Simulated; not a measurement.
# Se4Nb2Na2, PBEsol with spin-orbit coupling: a self-consistent calculation at fixed positions

Program: an electronic-structure code (development build), plane waves with its own PAW datasets. The cell is strained, with displaced atoms. It was generated, and needn't be a real material.

## Input

Lengths are in Å, energies in eV and positions fractional. Keys for the starting density, mixing and convergence are left out.

```yaml
crystal:
  lattice:
    - [1.707277, 3.061303, -0.035794]
    - [-1.767125, 3.095856, -0.011614]
    - [-0.106888, -0.120996, 15.461456]
  atoms:
    - { symbol: Se, position: [0.33042, 0.373472, 0.148934] }
    - { symbol: Se, position: [0.698305, 0.67367, 0.645324] }
    - { symbol: Se, position: [0.336375, 0.345748, 0.35969] }
    - { symbol: Se, position: [0.634804, 0.721855, 0.856414] }
    - { symbol: Nb, position: [0.031457, 0.950646, 0.252993], spin: 1, spin_axis: [-0.00691, -0.00783, 0.99995] }
    - { symbol: Nb, position: [0.966569, 0.016611, 0.757402], spin: 1, spin_axis: [-0.00691, -0.00783, 0.99995] }
    - { symbol: Na, position: [0.040181, 0.992371, 0.010871] }
    - { symbol: Na, position: [0.991755, 0.975259, 0.495348] }
kpoints:
  mp_grid: { grid: [6, 6, 2], shift: [0.5, 0.0, 0.0] }
magnetization:
  noncollinear: true
  spin_orbit: true
scf:
  occupations: { method: gaussian, width: 0.0133 }
hamiltonian:
  pseudopotentials: { kind: paw_fr }
  xc: pbesol
basis:
  ecutwfc: 420
```

## Result

- Free energy: -33649.5806 eV per cell, -4206.1976 eV per atom (its zero depends on the PAW datasets)
- Energy extrapolated to zero smearing: -33649.5806 eV per cell
- Valence electrons: 108
- k-points at the start of the run: 72
- Spin: spinor wavefunctions, with every site's spin moment under 0.01 μB

Electrons near each atom are the smooth valence density's integral over a sphere (radii in Å: Se 1.40, Nb 1.40, Na 1.40). The spheres may overlap, only waves up to 11 Å⁻¹ are summed, and the values aren't ionic charges.

| Atom | Electrons |
|---|---|
| Se 1 | 15.29 |
| Se 2 | 15.15 |
| Se 3 | 15.24 |
| Se 4 | 15.29 |
| Nb 5 | 11.47 |
| Nb 6 | 11.44 |
| Na 7 | 8.28 |
| Na 8 | 8.28 |

Long-wave Fourier components of the smooth valence density, as its integral over the cell times exp(-iG·r), in electrons:

| h k l | d, Å | Re | Im |
|---|---|---|---|
| 0 0 1 | 15.459 | -0.21 | -0.86 |
| 0 0 2 | 7.729 | -21.1 | 1.33 |
| 0 0 3 | 5.153 | -1.69 | -2.05 |
| 0 0 4 | 3.865 | -13.1 | -0.45 |
| 0 0 5 | 3.092 | 3.02 | -3.54 |
| 1 1 0 | 3.078 | 4.67 | 5.59 |
| 0 1 0 | 3.051 | 5.72 | 6.42 |
| 1 1 -1 | 3.028 | -27.5 | 2.67 |
| 1 1 1 | 3.010 | 30.6 | -9.30 |
| 1 0 0 | 3.000 | 4.73 | -1.63 |
| 0 1 1 | 2.996 | -24.9 | 6.15 |
| 0 1 -1 | 2.991 | 27.9 | -4.02 |
| 1 0 -1 | 2.956 | 30.0 | -2.39 |
| 1 0 1 | 2.934 | -33.6 | -3.34 |

This state isn't known to be the ground state.
